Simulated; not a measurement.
# Sr2O3, PBE0: a self-consistent calculation at fixed positions

Program: an electronic-structure code (development build), plane waves with its own PAW datasets. The system is an isolated atom, molecule or cluster in a periodic box.

## Input

Lengths are in Å, energies in eV and positions fractional. Keys for the starting density, mixing and convergence are left out.

```yaml
crystal:
  lattice:
    - [13.375606, 0.0, 0.0]
    - [0.0, 12.490737, 0.0]
    - [0.0, 0.0, 12.933058]
  atoms:
    - { symbol: Sr, position: [0.372052612, 0.48640986, 0.548519182] }
    - { symbol: O, position: [0.53727979, 0.534427996, 0.615216375] }
    - { symbol: O, position: [0.423718332, 0.398409571, 0.384783625] }
    - { symbol: Sr, position: [0.627947388, 0.443849626, 0.435737235] }
    - { symbol: O, position: [0.476192533, 0.601590429, 0.429638463] }
kpoints:
  mp_grid: { grid: [1, 1, 1], shift: [0, 0, 0] }
magnetization:
  spin_polarized: false
scf:
  occupations: { method: gaussian, width: 0.0482 }
hamiltonian:
  pseudopotentials: { kind: paw }
  xc: pbe0
basis:
  ecutwfc: 420
```

## Result

- Free energy: -8786.8270 eV per cell, -1757.3654 eV per atom (its zero depends on the PAW datasets)
- Valence electrons: 38
- k-points at the start of the run: 1
- Spin: not polarised

Electrons near each atom are the smooth valence density's integral over a sphere (radii in Å: Sr 1.40, O 0.95). The spheres may overlap, only waves up to 11 Å⁻¹ are summed, and the values aren't ionic charges.

| Atom | Electrons |
|---|---|
| Sr 1 | 8.04 |
| O 2 | 5.39 |
| O 3 | 5.38 |
| Sr 4 | 7.88 |
| O 5 | 5.30 |

Long-wave Fourier components of the smooth valence density, as its integral over the cell times exp(-iG·r), in electrons:

| h k l | d, Å | Re | Im |
|---|---|---|---|
| 1 0 0 | 13.376 | -30.8 | -2.57 |
| 0 0 1 | 12.933 | -31.8 | -3.51 |
| 0 1 0 | 12.491 | -33.4 | -2.36 |
| 1 0 1 | 9.298 | 26.1 | 5.05 |
| 1 0 -1 | 9.298 | 24.9 | -0.58 |
| 1 1 0 | 9.129 | 26.8 | 2.93 |
| 1 -1 0 | 9.129 | 27.0 | 1.23 |
| 0 1 1 | 8.985 | 25.3 | 3.66 |
| 0 1 -1 | 8.985 | 30.8 | -0.18 |
| 1 1 1 | 7.458 | -21.3 | -3.95 |
| 1 1 -1 | 7.458 | -23.8 | -0.74 |
| 1 -1 1 | 7.458 | -25.1 | -2.68 |
| 1 -1 -1 | 7.458 | -19.1 | -0.17 |
| 2 0 0 | 6.688 | 14.6 | 4.14 |

This state isn't known to be the ground state.
